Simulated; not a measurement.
# F6NaMnRb2, PBE: a self-consistent calculation at fixed positions

Program: an electronic-structure code (development build), plane waves with its own PAW datasets. The cell is a known structure type with other elements put in, at an estimated volume. It was generated, and needn't be a real material.

## Input

Lengths are in Å, energies in eV and positions fractional. Keys for the starting density, mixing and convergence are left out.

```yaml
crystal:
  lattice:
    - [0.0, 4.425353, 4.425353]
    - [4.425353, 0.0, 4.425353]
    - [4.425353, 4.425353, 0.0]
  atoms:
    - { symbol: F, position: [0.785, 0.215, 0.215] }
    - { symbol: F, position: [0.215, 0.785, 0.215] }
    - { symbol: F, position: [0.215, 0.785, 0.785] }
    - { symbol: F, position: [0.785, 0.215, 0.785] }
    - { symbol: F, position: [0.215, 0.215, 0.785] }
    - { symbol: F, position: [0.785, 0.785, 0.215] }
    - { symbol: Na, position: [0.5, 0.5, 0.5] }
    - { symbol: Mn, position: [0.0, 0.0, 0.0] }
    - { symbol: Rb, position: [0.25, 0.25, 0.25] }
    - { symbol: Rb, position: [0.75, 0.75, 0.75] }
kpoints:
  mp_grid: { grid: [4, 4, 4], shift: [0.0, 0.0, 0.0] }
magnetization:
  spin_polarized: false
scf:
  occupations: { method: fermi_dirac }
  lower_state_search: "off"
hamiltonian:
  pseudopotentials: { kind: paw }
  xc: pbe
basis:
  ecutwfc: 420
```

## Result

- Free energy: -16778.9035 eV per cell, -1677.8904 eV per atom (its zero depends on the PAW datasets)
- Energy extrapolated to zero smearing: -16778.7142 eV per cell
- Valence electrons: 84
- k-points at the start of the run: 8
- Spin: not polarised

Electrons near each atom are the smooth valence density's integral over a sphere (radii in Å: F 0.96, Na 1.40, Mn 1.40, Rb 1.40). The spheres may overlap, only waves up to 11 Å⁻¹ are summed, and the values aren't ionic charges.

| Atom | Electrons |
|---|---|
| F 1 | 6.70 |
| F 2 | 6.70 |
| F 3 | 6.70 |
| F 4 | 6.70 |
| F 5 | 6.70 |
| F 6 | 6.70 |
| Na 7 | 8.18 |
| Mn 8 | 15.55 |
| Rb 9 | 7.44 |
| Rb 10 | 7.44 |

Long-wave Fourier components of the smooth valence density, as the integral over the cell of the density times exp(-iG·r), in electrons:

| h k l | d, Å | Re | Im |
|---|---|---|---|
| 0 0 1 | 5.110 | 13.6 | 0.00 |
| 0 1 0 | 5.110 | 13.6 | 0.00 |
| 1 0 0 | 5.110 | 13.6 | 0.00 |
| 1 1 1 | 5.110 | 13.6 | 0.00 |
| 0 1 1 | 4.425 | 21.6 | 0.00 |
| 1 0 1 | 4.425 | 21.6 | 0.00 |
| 1 1 0 | 4.425 | 21.6 | 0.00 |
| 0 1 -1 | 3.129 | 16.8 | 0.00 |
| 1 0 -1 | 3.129 | 16.8 | 0.00 |
| 1 1 2 | 3.129 | 16.8 | 0.00 |
| 1 2 1 | 3.129 | 16.8 | 0.00 |
| 1 -1 0 | 3.129 | 16.8 | 0.00 |
| 2 1 1 | 3.129 | 16.8 | 0.00 |
| 1 1 -1 | 2.669 | 1.34 | 0.00 |

This state isn't known to be the ground state. Spin polarisation was switched off, and a magnetic state may lie much lower.
